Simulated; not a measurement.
# Rb2O6B6, r2SCAN: a self-consistent calculation at fixed positions

Program: an electronic-structure code (development build), plane waves with its own PAW datasets. The cell is a known structure type with other elements put in, then strained and with its atoms displaced. It was generated, and needn't be a real material.

## Input

Lengths are in Å, energies in eV and positions fractional. Keys for the starting density, mixing and convergence are left out.

```yaml
crystal:
  lattice:
    - [6.214413, 4.06344, -0.06931]
    - [6.326279, -4.231118, 0.069735]
    - [0.454341, 0.056065, -3.666129]
  atoms:
    - { symbol: Rb, position: [0.671426, 0.660108, 0.926399] }
    - { symbol: Rb, position: [0.341993, 0.332647, 0.090151] }
    - { symbol: O, position: [0.324866, 0.676676, 0.510962] }
    - { symbol: O, position: [0.668751, 0.32469, 0.506346] }
    - { symbol: O, position: [0.320113, 0.005922, 0.741277] }
    - { symbol: O, position: [0.99187, 0.667821, 0.256142] }
    - { symbol: O, position: [0.673623, 0.996427, 0.258858] }
    - { symbol: O, position: [0.012741, 0.322632, 0.734323] }
    - { symbol: B, position: [0.173549, 0.820768, 0.508168] }
    - { symbol: B, position: [0.822856, 0.175697, 0.486033] }
    - { symbol: B, position: [0.178161, 0.998548, 0.63072] }
    - { symbol: B, position: [0.004836, 0.812228, 0.38513] }
    - { symbol: B, position: [0.828271, 0.002878, 0.366694] }
    - { symbol: B, position: [0.004068, 0.173537, 0.633985] }
kpoints:
  mp_grid: { grid: [3, 3, 5], shift: [0.5, 0.0, 0.5] }
magnetization:
  spin_polarized: false
scf:
  occupations: { method: fermi_dirac }
  lower_state_search: "off"
hamiltonian:
  pseudopotentials: { kind: paw }
  xc: r2scan
basis:
  ecutwfc: 500
```

## Result

- Free energy: -10900.6781 eV per cell, -778.6199 eV per atom (its zero depends on the PAW datasets)
- Energy extrapolated to zero smearing: -10900.5420 eV per cell
- Valence electrons: 72
- k-points at the start of the run: 23
- Spin: not polarised

Electrons near each atom are the smooth valence density's integral over a sphere (radii in Å: Rb 1.40, O 0.95, B 1.15). The spheres may overlap, only waves up to 11 Å⁻¹ are summed, and the values aren't ionic charges.

| Atom | Electrons |
|---|---|
| Rb 1 | 7.46 |
| Rb 2 | 7.46 |
| O 3 | 5.87 |
| O 4 | 5.84 |
| O 5 | 5.90 |
| O 6 | 5.82 |
| O 7 | 5.81 |
| O 8 | 5.85 |
| B 9 | 5.13 |
| B 10 | 4.92 |
| B 11 | 5.23 |
| B 12 | 4.77 |
| B 13 | 4.77 |
| B 14 | 4.88 |

Long-wave Fourier components of the smooth valence density, as its integral over the cell times exp(-iG·r), in electrons:

| h k l | d, Å | Re | Im |
|---|---|---|---|
| 0 1 0 | 6.998 | 2.67 | -0.32 |
| 1 0 0 | 6.802 | 2.95 | -0.19 |
| 1 1 0 | 6.221 | 2.45 | 0.26 |
| 1 -1 0 | 4.144 | -2.12 | -0.97 |
| 1 2 0 | 3.755 | -2.65 | -0.42 |
| 0 0 1 | 3.665 | -10.5 | 0.12 |
| 2 1 0 | 3.664 | -4.87 | -0.87 |
| 0 2 0 | 3.499 | -6.70 | -0.88 |
| 2 0 0 | 3.401 | -6.52 | -0.52 |
| 1 0 1 | 3.363 | 2.61 | 0.97 |
| 1 1 1 | 3.343 | 6.49 | 0.66 |
| 0 1 1 | 3.303 | 1.57 | 0.42 |
| 0 1 -1 | 3.193 | -10.7 | -0.08 |
| 2 2 0 | 3.110 | -5.12 | 0.38 |

This state isn't known to be the ground state.
